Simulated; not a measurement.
# YMnO2, PBE: a self-consistent calculation at fixed positions

Program: an electronic-structure code (development build), plane waves with its own PAW datasets. The cell is a known structure type with other elements put in, then strained and with its atoms displaced. It was generated, and needn't be a real material.

## Input

Lengths are in Å, energies in eV and positions fractional. Keys for the starting density, mixing and convergence are left out.

```yaml
crystal:
  lattice:
    - [3.912883, 0.002435, 0.003611]
    - [0.002435, 3.90568, -0.0039]
    - [0.003113, -0.003362, 3.374874]
  atoms:
    - { symbol: "Y", position: [0.487707, 0.509257, 0.515319] }
    - { symbol: Mn, position: [9.8e-05, 0.004172, 0.008951] }
    - { symbol: O, position: [0.512482, 0.990433, 0.000945] }
    - { symbol: O, position: [0.004838, 0.48855, 0.001453] }
kpoints:
  mp_grid: { grid: [5, 5, 5], shift: [0.0, 0.0, 0.0] }
magnetization:
  spin_polarized: false
scf:
  occupations: { method: fermi_dirac }
  lower_state_search: "off"
hamiltonian:
  pseudopotentials: { kind: paw }
  xc: pbe
basis:
  ecutwfc: 420
```

## Result

- Free energy: -8885.3073 eV per cell, -2221.3268 eV per atom (its zero depends on the PAW datasets)
- Energy extrapolated to zero smearing: -8885.2168 eV per cell
- Valence electrons: 38
- k-points at the start of the run: 63
- Spin: not polarised

Electrons near each atom are the smooth valence density's integral over a sphere (radii in Å: Y 1.40, Mn 1.40, O 0.95). The spheres may overlap, only waves up to 11 Å⁻¹ are summed, and the values aren't ionic charges.

| Atom | Electrons |
|---|---|
| Y 1 | 8.78 |
| Mn 2 | 15.20 |
| O 3 | 5.69 |
| O 4 | 5.69 |

Long-wave Fourier components of the smooth valence density, as its integral over the cell times exp(-iG·r), in electrons:

| h k l | d, Å | Re | Im |
|---|---|---|---|
| 1 0 0 | 3.913 | 5.27 | -0.30 |
| 0 1 0 | 3.906 | 5.25 | 0.04 |
| 0 0 1 | 3.375 | 14.6 | -0.11 |
| 1 1 0 | 2.766 | 6.26 | -0.28 |
| 1 -1 0 | 2.763 | 6.26 | 1.92 |
| 1 0 1 | 2.558 | 13.5 | -0.43 |
| 0 1 -1 | 2.556 | 13.5 | 0.38 |
| 1 0 -1 | 2.553 | 13.4 | 1.47 |
| 0 1 1 | 2.551 | 13.4 | -1.46 |
| 1 -1 1 | 2.140 | -1.77 | 0.49 |
| 1 1 -1 | 2.139 | -1.80 | -0.26 |
| 1 1 1 | 2.139 | -1.83 | -0.45 |
| 1 -1 -1 | 2.135 | -1.70 | 0.68 |
| 2 0 0 | 1.956 | 15.8 | -0.24 |

This state isn't known to be the ground state.
